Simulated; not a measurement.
# O8La4AuLi, LDA: a self-consistent calculation at fixed positions

Program: an electronic-structure code (development build), plane waves with its own PAW datasets. The cell is strained, with displaced atoms. It was generated, and needn't be a real material.

## Input

Lengths are in Å, energies in eV and positions fractional. Keys for the starting density, mixing and convergence are left out.

```yaml
crystal:
  lattice:
    - [-5.884377, -0.100372, 0.321517]
    - [-0.100266, -5.897979, -0.033528]
    - [-0.297302, 2.985259, 6.36302]
  atoms:
    - { symbol: O, position: [0.695432, 0.756443, 0.017126] }
    - { symbol: O, position: [0.264563, 0.232775, 0.032411] }
    - { symbol: O, position: [0.749957, 0.215535, 0.007202] }
    - { symbol: O, position: [0.257957, 0.768857, 0.990571] }
    - { symbol: La, position: [0.990053, 0.106156, 0.294017] }
    - { symbol: La, position: [0.997773, 0.846266, 0.710968] }
    - { symbol: La, position: [0.466124, 0.403677, 0.72165] }
    - { symbol: La, position: [0.464797, 0.641664, 0.319863] }
    - { symbol: Au, position: [0.506459, 0.955273, 0.999761] }
    - { symbol: O, position: [0.776859, 0.951071, 0.486444] }
    - { symbol: O, position: [0.255031, 0.47483, 0.468493] }
    - { symbol: O, position: [0.221368, 0.99151, 0.508321] }
    - { symbol: O, position: [0.738357, 0.541359, 0.522213] }
    - { symbol: Li, position: [0.036429, 0.487882, 0.988403] }
kpoints:
  mp_grid: { grid: [3, 4, 3], shift: [0.5, 0.5, 0.5] }
magnetization:
  spin_polarized: false
scf:
  occupations: { method: fermi_dirac }
  lower_state_search: "off"
hamiltonian:
  pseudopotentials: { kind: paw }
  xc: lda
basis:
  ecutwfc: 420
```

## Result

- Free energy: -41826.5315 eV per cell, -2987.6094 eV per atom (its zero depends on the PAW datasets)
- Energy extrapolated to zero smearing: -41826.5314 eV per cell
- Valence electrons: 114
- k-points at the start of the run: 18
- Spin: not polarised

Electrons near each atom are the smooth valence density's integral over a sphere (radii in Å: O 0.95, La 1.40, Au 1.40, Li 1.40). The spheres may overlap, only waves up to 11 Å⁻¹ are summed, and the values aren't ionic charges.

| Atom | Electrons |
|---|---|
| O 1 | 5.98 |
| O 2 | 5.59 |
| O 3 | 5.53 |
| O 4 | 5.77 |
| La 5 | 8.24 |
| La 6 | 8.30 |
| La 7 | 8.21 |
| La 8 | 8.43 |
| Au 9 | 19.22 |
| O 10 | 5.61 |
| O 11 | 5.71 |
| O 12 | 5.67 |
| O 13 | 5.60 |
| Li 14 | 2.69 |

Long-wave Fourier components of the smooth valence density, as the integral over the cell of the density times exp(-iG·r), in electrons:

| h k l | d, Å | Re | Im |
|---|---|---|---|
| 0 0 1 | 6.317 | 9.56 | -1.34 |
| 1 0 0 | 5.855 | -15.0 | -2.95 |
| 0 1 -1 | 5.372 | 18.4 | 3.13 |
| 0 1 0 | 5.313 | 14.9 | 9.96 |
| 1 0 1 | 4.550 | -16.9 | 0.47 |
| 1 1 0 | 4.096 | 0.43 | -2.11 |
| 1 0 -1 | 4.078 | -14.7 | 0.50 |
| 1 -1 1 | 3.987 | -7.48 | 5.53 |
| 1 1 -1 | 3.930 | -5.94 | -3.82 |
| 1 -1 0 | 3.791 | 5.82 | 8.35 |
| 0 1 -2 | 3.450 | 15.0 | 6.07 |
| 0 1 1 | 3.404 | 10.8 | -2.29 |
| 0 0 2 | 3.159 | 35.5 | 0.59 |
| 1 1 1 | 3.092 | -24.9 | -3.28 |

This state isn't known to be the ground state.
